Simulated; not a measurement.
# Sn4Ga9, revPBE: a self-consistent calculation at fixed positions

Program: an electronic-structure code (development build), plane waves with its own PAW datasets. The cell is a crystal's, with a point defect. It was generated, and needn't be a real material.

## Input

Lengths are in Å, energies in eV and positions fractional. Keys for the starting density, mixing and convergence are left out.

```yaml
crystal:
  lattice:
    - [9.550019, -0.149706, -0.04485]
    - [-0.149706, 9.192925, 0.106565]
    - [-0.013468, 0.032, 2.867753]
  atoms:
    - { symbol: Sn, position: [0.323467, 0.820016, 0.51481] }
    - { symbol: Sn, position: [0.183585, 0.324487, 0.50691] }
    - { symbol: Sn, position: [0.678857, 0.179698, 0.493452] }
    - { symbol: Sn, position: [0.820772, 0.684571, 0.491291] }
    - { symbol: Ga, position: [0.292765, 0.556433, 0.997364] }
    - { symbol: Ga, position: [0.427662, 0.295202, 0.998865] }
    - { symbol: Ga, position: [0.703718, 0.445239, 0.97056] }
    - { symbol: Ga, position: [0.560373, 0.70467, 0.979825] }
    - { symbol: Ga, position: [0.946705, 0.210528, 0.981571] }
    - { symbol: Ga, position: [0.198478, 0.063846, 0.002475] }
    - { symbol: Ga, position: [0.05883, 0.793963, 0.004171] }
    - { symbol: Ga, position: [0.497829, 0.99528, 0.004428] }
    - { symbol: Ga, position: [0.000113, 0.498582, 0.013425] }
kpoints:
  mp_grid: { grid: [2, 2, 6], shift: [0.0, 0.5, 0.0] }
magnetization:
  spin_polarized: false
scf:
  occupations: { method: fermi_dirac, width: 0.1295 }
  lower_state_search: "off"
hamiltonian:
  pseudopotentials: { kind: paw }
  xc: revpbe
basis:
  ecutwfc: 420
```

## Result

- Free energy: -58198.6153 eV per cell, -4476.8166 eV per atom (its zero depends on the PAW datasets)
- Energy extrapolated to zero smearing: -58198.4693 eV per cell
- Valence electrons: 173
- k-points at the start of the run: 12
- Spin: not polarised

Electrons near each atom are the smooth valence density's integral over a sphere (radii in Å: Sn 1.40, Ga 1.40). The spheres may overlap, only waves up to 11 Å⁻¹ are summed, and the values aren't ionic charges.

| Atom | Electrons |
|---|---|
| Sn 1 | 12.47 |
| Sn 2 | 12.55 |
| Sn 3 | 12.38 |
| Sn 4 | 12.41 |
| Ga 5 | 12.07 |
| Ga 6 | 11.99 |
| Ga 7 | 12.01 |
| Ga 8 | 11.95 |
| Ga 9 | 11.99 |
| Ga 10 | 12.01 |
| Ga 11 | 11.96 |
| Ga 12 | 12.10 |
| Ga 13 | 12.10 |

Long-wave Fourier components of the smooth valence density, as its integral over the cell times exp(-iG·r), in electrons:

| h k l | d, Å | Re | Im |
|---|---|---|---|
| 1 0 0 | 9.546 | -2.84 | -13.4 |
| 0 1 0 | 9.188 | -12.4 | -4.23 |
| 1 -1 0 | 6.728 | -13.1 | -7.63 |
| 1 1 0 | 6.517 | -9.23 | -12.0 |
| 2 0 0 | 4.773 | -1.59 | -5.65 |
| 0 2 0 | 4.594 | -18.5 | -5.89 |
| 2 -1 0 | 4.292 | 16.7 | -9.95 |
| 1 -2 0 | 4.192 | -19.3 | -4.67 |
| 2 1 0 | 4.181 | 2.65 | -1.13 |
| 1 2 0 | 4.089 | 13.6 | -9.23 |
| 2 -2 0 | 3.364 | -8.22 | -11.2 |
| 2 2 0 | 3.259 | -7.26 | -0.02 |
| 3 0 0 | 3.182 | 9.85 | 4.50 |
| 0 3 0 | 3.063 | -5.13 | -8.69 |

This state isn't known to be the ground state.
